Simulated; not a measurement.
# Al8La4Cu4, a composed functional: a self-consistent calculation at fixed positions

Program: an electronic-structure code (development build), plane waves with its own PAW datasets. The cell is a known structure type with other elements put in, then strained and with its atoms displaced. It was generated, and needn't be a real material.

## Input

Lengths are in Å, energies in eV and positions fractional. Keys for the starting density, mixing and convergence are left out.

```yaml
crystal:
  lattice:
    - [6.437832, -0.012395, 0.192844]
    - [-0.013791, 7.001104, -0.081402]
    - [-0.694991, -0.074958, 6.595988]
  atoms:
    - { symbol: Al, position: [0.588312, 0.270142, 0.994443] }
    - { symbol: Al, position: [0.414762, 0.768577, 0.504811] }
    - { symbol: Al, position: [0.419346, 0.725465, 0.010932] }
    - { symbol: Al, position: [0.588856, 0.222991, 0.497635] }
    - { symbol: La, position: [0.30999, 0.045662, 0.205818] }
    - { symbol: La, position: [0.69083, 0.550616, 0.306121] }
    - { symbol: La, position: [0.69468, 0.951595, 0.795053] }
    - { symbol: La, position: [0.302776, 0.453143, 0.699771] }
    - { symbol: Al, position: [0.088502, 0.387818, 0.279008] }
    - { symbol: Al, position: [0.903685, 0.882373, 0.21712] }
    - { symbol: Al, position: [0.899401, 0.610984, 0.720985] }
    - { symbol: Al, position: [0.093067, 0.112512, 0.78129] }
    - { symbol: Cu, position: [0.067913, 0.670426, 0.052773] }
    - { symbol: Cu, position: [0.933962, 0.167847, 0.448243] }
    - { symbol: Cu, position: [0.932599, 0.34318, 0.951152] }
    - { symbol: Cu, position: [0.074266, 0.83992, 0.557196] }
kpoints:
  mp_grid: { grid: [3, 3, 3], shift: [0.0, 0.5, 0.0] }
magnetization:
  spin_polarized: false
scf:
  occupations: { method: fermi_dirac, width: 0.1347 }
  lower_state_search: "off"
hamiltonian:
  pseudopotentials: { kind: paw }
  xc:
    exchange: { pbe: { weight: 1.0, kappa: 0.452, mu: 0.2352 } }
    correlation: lyp
basis:
  ecutwfc: 420
```

## Result

- Free energy: -55758.4082 eV per cell, -3484.9005 eV per atom (its zero depends on the PAW datasets)
- Energy extrapolated to zero smearing: -55758.1005 eV per cell
- Valence electrons: 144
- k-points at the start of the run: 14
- Spin: not polarised

Electrons near each atom are the smooth valence density's integral over a sphere (radii in Å: Al 1.40, La 1.40, Cu 1.40). The spheres may overlap, only waves up to 11 Å⁻¹ are summed, and the values aren't ionic charges.

| Atom | Electrons |
|---|---|
| Al 1 | 2.35 |
| Al 2 | 2.40 |
| Al 3 | 2.37 |
| Al 4 | 2.36 |
| La 5 | 8.59 |
| La 6 | 8.61 |
| La 7 | 8.60 |
| La 8 | 8.58 |
| Al 9 | 2.43 |
| Al 10 | 2.45 |
| Al 11 | 2.37 |
| Al 12 | 2.39 |
| Cu 13 | 18.97 |
| Cu 14 | 18.94 |
| Cu 15 | 18.97 |
| Cu 16 | 18.91 |

Long-wave Fourier components of the smooth valence density, as its integral over the cell times exp(-iG·r), in electrons:

| h k l | d, Å | Re | Im |
|---|---|---|---|
| 0 1 0 | 7.000 | -0.05 | 0.75 |
| 0 0 1 | 6.612 | -0.56 | 0.21 |
| 1 0 0 | 6.423 | 52.3 | -0.60 |
| 0 1 -1 | 4.863 | -24.4 | 0.87 |
| 1 0 -1 | 4.790 | 0.46 | 0.14 |
| 0 1 1 | 4.753 | -25.2 | 1.29 |
| 1 -1 0 | 4.746 | -17.7 | -0.77 |
| 1 1 0 | 4.718 | 17.0 | -1.31 |
| 1 0 1 | 4.444 | 0.95 | 0.95 |
| 1 1 -1 | 3.976 | -15.6 | 1.34 |
| 1 -1 -1 | 3.931 | -16.5 | -1.28 |
| 1 -1 1 | 3.785 | -41.9 | -0.83 |
| 1 1 1 | 3.719 | -42.6 | 1.96 |
| 0 2 0 | 3.500 | -15.4 | 1.77 |

This state isn't known to be the ground state.
